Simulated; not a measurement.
# CsBr, PBE: a self-consistent calculation at fixed positions

Program: an electronic-structure code (development build), plane waves with its own PAW datasets. The cell is a known structure type with other elements put in, at an estimated volume. It was generated, and needn't be a real material.

## Input

Lengths are in Å, energies in eV and positions fractional. Keys for the starting density, mixing and convergence are left out.

```yaml
crystal:
  lattice:
    - [0.0, 3.540795, 3.540795]
    - [3.540795, 0.0, 3.540795]
    - [3.540795, 3.540795, 0.0]
  atoms:
    - { symbol: Cs, position: [0.0, 0.0, 0.0] }
    - { symbol: Br, position: [0.5, 0.5, 0.5] }
kpoints:
  mp_grid: { grid: [5, 5, 5], shift: [0.0, 0.0, 0.0] }
magnetization:
  spin_polarized: false
scf:
  occupations: { method: fermi_dirac }
  lower_state_search: "off"
hamiltonian:
  pseudopotentials: { kind: paw }
  xc: pbe
basis:
  ecutwfc: 420
```

## Result

- Free energy: -8457.5016 eV per cell, -4228.7508 eV per atom (its zero depends on the PAW datasets)
- Energy extrapolated to zero smearing: -8457.5016 eV per cell
- Valence electrons: 16
- k-points at the start of the run: 10
- Spin: not polarised

Electrons near each atom are the smooth valence density's integral over a sphere (radii in Å: Cs 1.40, Br 1.40). The spheres may overlap, only waves up to 11 Å⁻¹ are summed, and the values aren't ionic charges.

| Atom | Electrons |
|---|---|
| Cs 1 | 6.70 |
| Br 2 | 6.11 |

Long-wave Fourier components of the smooth valence density, as its integral over the cell times exp(-iG·r), in electrons:

| h k l | d, Å | Re | Im |
|---|---|---|---|
| 0 1 0 | 4.089 | 0.31 | 0.00 |
| 1 0 0 | 4.089 | 0.31 | 0.00 |
| 0 0 1 | 4.089 | 0.31 | 0.00 |
| 1 1 1 | 4.089 | 0.31 | 0.00 |
| 1 1 0 | 3.541 | 7.83 | 0.00 |
| 0 1 1 | 3.541 | 7.83 | 0.00 |
| 1 0 1 | 3.541 | 7.83 | 0.00 |
| 1 -1 0 | 2.504 | 3.72 | 0.00 |
| 0 1 -1 | 2.504 | 3.72 | 0.00 |
| 1 0 -1 | 2.504 | 3.72 | 0.00 |
| 1 2 1 | 2.504 | 3.72 | 0.00 |
| 2 1 1 | 2.504 | 3.72 | 0.00 |
| 1 1 2 | 2.504 | 3.72 | 0.00 |
| 1 2 0 | 2.135 | -0.06 | 0.00 |

This state isn't known to be the ground state.
